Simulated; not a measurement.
# Sn2Li2Ti2O, r2SCAN: a self-consistent calculation at fixed positions

Program: an electronic-structure code (development build), plane waves with its own PAW datasets. The cell is a known structure type with other elements put in, at an estimated volume. It was generated, and needn't be a real material.

## Input

Lengths are in Å, energies in eV and positions fractional. Keys for the starting density, mixing and convergence are left out.

```yaml
crystal:
  lattice:
    - [0.0, 3.8987431, 0.0]
    - [3.8987431, 0.0, 0.0]
    - [1.94937155, 1.94937155, -7.77285427]
  atoms:
    - { symbol: Sn, position: [0.12149, 0.12149, 0.75702] }
    - { symbol: Sn, position: [0.87851, 0.87851, 0.24298] }
    - { symbol: Li, position: [0.3188, 0.3188, 0.3624] }
    - { symbol: Li, position: [0.6812, 0.6812, 0.6376] }
    - { symbol: Ti, position: [0.5, 0.0, 0.0] }
    - { symbol: Ti, position: [0.0, 0.5, 0.0] }
    - { symbol: O, position: [0.5, 0.5, 0.0] }
kpoints:
  mp_grid: { grid: [5, 5, 3], shift: [0.0, 0.0, 0.5] }
magnetization:
  spin_polarized: true
scf:
  occupations: { method: gaussian, width: 0.013 }
hamiltonian:
  pseudopotentials: { kind: paw }
  xc: r2scan
basis:
  ecutwfc: 500
```

## Result

- Free energy: -18068.6558 eV per cell, -2581.2365 eV per atom (its zero depends on the PAW datasets)
- Energy extrapolated to zero smearing: -18068.6556 eV per cell
- Valence electrons: 64
- k-points at the start of the run: 24
- Spin: collinear
- Total spin moment of the cell: about -0.1 μB

Electrons near each atom are the smooth valence density's integral over a sphere (radii in Å: Sn 1.40, Li 1.40, Ti 1.40, O 0.95). The spheres may overlap, only waves up to 11 Å⁻¹ are summed, and the values aren't ionic charges. The spin moments are the program's own, from other spheres that don't overlap.

| Atom | Electrons | Spin moment, μB |
|---|---|---|
| Sn 1 | 12.56 | 0.00 |
| Sn 2 | 12.56 | 0.00 |
| Li 3 | 2.57 | 0.00 |
| Li 4 | 2.57 | 0.00 |
| Ti 5 | 11.60 | -0.02 |
| Ti 6 | 11.60 | -0.02 |
| O 7 | 5.89 | 0.00 |

Long-wave Fourier components of the smooth valence density, as its integral over the cell times exp(-iG·r), in electrons:

| h k l | d, Å | Re | Im |
|---|---|---|---|
| 0 0 1 | 7.773 | 25.3 | 0.00 |
| 0 0 2 | 3.886 | 1.91 | 0.00 |
| 0 1 0 | 3.782 | 7.52 | 0.00 |
| 0 1 1 | 3.782 | 7.51 | 0.00 |
| 1 0 0 | 3.782 | 7.52 | 0.00 |
| 1 0 1 | 3.782 | 7.51 | 0.00 |
| 0 1 2 | 3.115 | -12.0 | 0.00 |
| 0 1 -1 | 3.115 | -12.0 | 0.00 |
| 1 0 2 | 3.115 | -12.0 | 0.00 |
| 1 0 -1 | 3.115 | -12.0 | 0.00 |
| 1 1 1 | 2.757 | 9.18 | 0.00 |
| 1 -1 0 | 2.757 | 9.19 | 0.00 |
| 1 1 0 | 2.598 | -10.4 | 0.00 |
| 1 1 2 | 2.598 | -10.4 | 0.00 |

This state isn't known to be the ground state.
